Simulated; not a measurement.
# Ru2Fe2Se4, a composed functional: a self-consistent calculation at fixed positions

Program: an electronic-structure code (development build), plane waves with its own PAW datasets. The cell is a known structure type with other elements put in, at an estimated volume. It was generated, and needn't be a real material.

## Input

Lengths are in Å, energies in eV and positions fractional. Keys for the starting density, mixing and convergence are left out.

```yaml
crystal:
  lattice:
    - [0.0, 5.617379, 0.0]
    - [5.617379, 0.0, 0.0]
    - [2.808689, 2.808689, -5.536545]
  atoms:
    - { symbol: Ru, position: [0.0, 0.0, 0.0] }
    - { symbol: Ru, position: [0.75, 0.25, 0.5] }
    - { symbol: Fe, position: [0.5, 0.5, 0.0] }
    - { symbol: Fe, position: [0.25, 0.75, 0.5] }
    - { symbol: Se, position: [0.375, 0.3779, 0.75] }
    - { symbol: Se, position: [0.6221, 0.125, 0.25] }
    - { symbol: Se, position: [0.875, 0.8721, 0.75] }
    - { symbol: Se, position: [0.1279, 0.625, 0.25] }
kpoints:
  mp_grid: { grid: [4, 4, 3], shift: [0.5, 0.5, 0.0] }
magnetization:
  spin_polarized: false
scf:
  occupations: { method: gaussian, width: 0.097 }
  lower_state_search: "off"
hamiltonian:
  pseudopotentials: { kind: paw }
  xc: { exchange: { slater: 0.63, rpbe: 0.37 }, correlation: pbe }
basis:
  ecutwfc: 420
```

## Result

- Free energy: -41972.2726 eV per cell, -5246.5341 eV per atom (its zero depends on the PAW datasets)
- Energy extrapolated to zero smearing: -41972.2448 eV per cell
- Valence electrons: 128
- k-points at the start of the run: 16
- Spin: not polarised

Electrons near each atom are the smooth valence density's integral over a sphere (radii in Å: Ru 1.40, Fe 1.40, Se 1.40). The spheres may overlap, only waves up to 11 Å⁻¹ are summed, and the values aren't ionic charges.

| Atom | Electrons |
|---|---|
| Ru 1 | 15.12 |
| Ru 2 | 15.12 |
| Fe 3 | 15.58 |
| Fe 4 | 15.58 |
| Se 5 | 15.16 |
| Se 6 | 15.16 |
| Se 7 | 15.16 |
| Se 8 | 15.16 |

Long-wave Fourier components of the smooth valence density, as its integral over the cell times exp(-iG·r), in electrons:

| h k l | d, Å | Re | Im |
|---|---|---|---|
| 0 1 1 | 5.010 | -1.19 | -1.19 |
| 1 0 1 | 5.010 | -1.19 | 1.19 |
| 0 1 0 | 5.010 | -1.19 | 1.19 |
| 1 0 0 | 5.010 | -1.19 | -1.19 |
| 1 1 0 | 3.227 | 44.1 | 45.2 |
| 1 1 2 | 3.227 | 44.1 | -45.2 |
| 1 -1 1 | 3.227 | 44.1 | 45.2 |
| 1 -1 -1 | 3.227 | 44.1 | -45.2 |
| 0 1 2 | 3.085 | -1.45 | 1.45 |
| 0 1 -1 | 3.085 | -1.45 | -1.45 |
| 1 0 2 | 3.085 | -1.45 | -1.45 |
| 1 0 -1 | 3.085 | -1.45 | 1.45 |
| 0 2 1 | 2.809 | -1.30 | 0.00 |
| 2 0 1 | 2.809 | -1.30 | 0.00 |

This state isn't known to be the ground state.
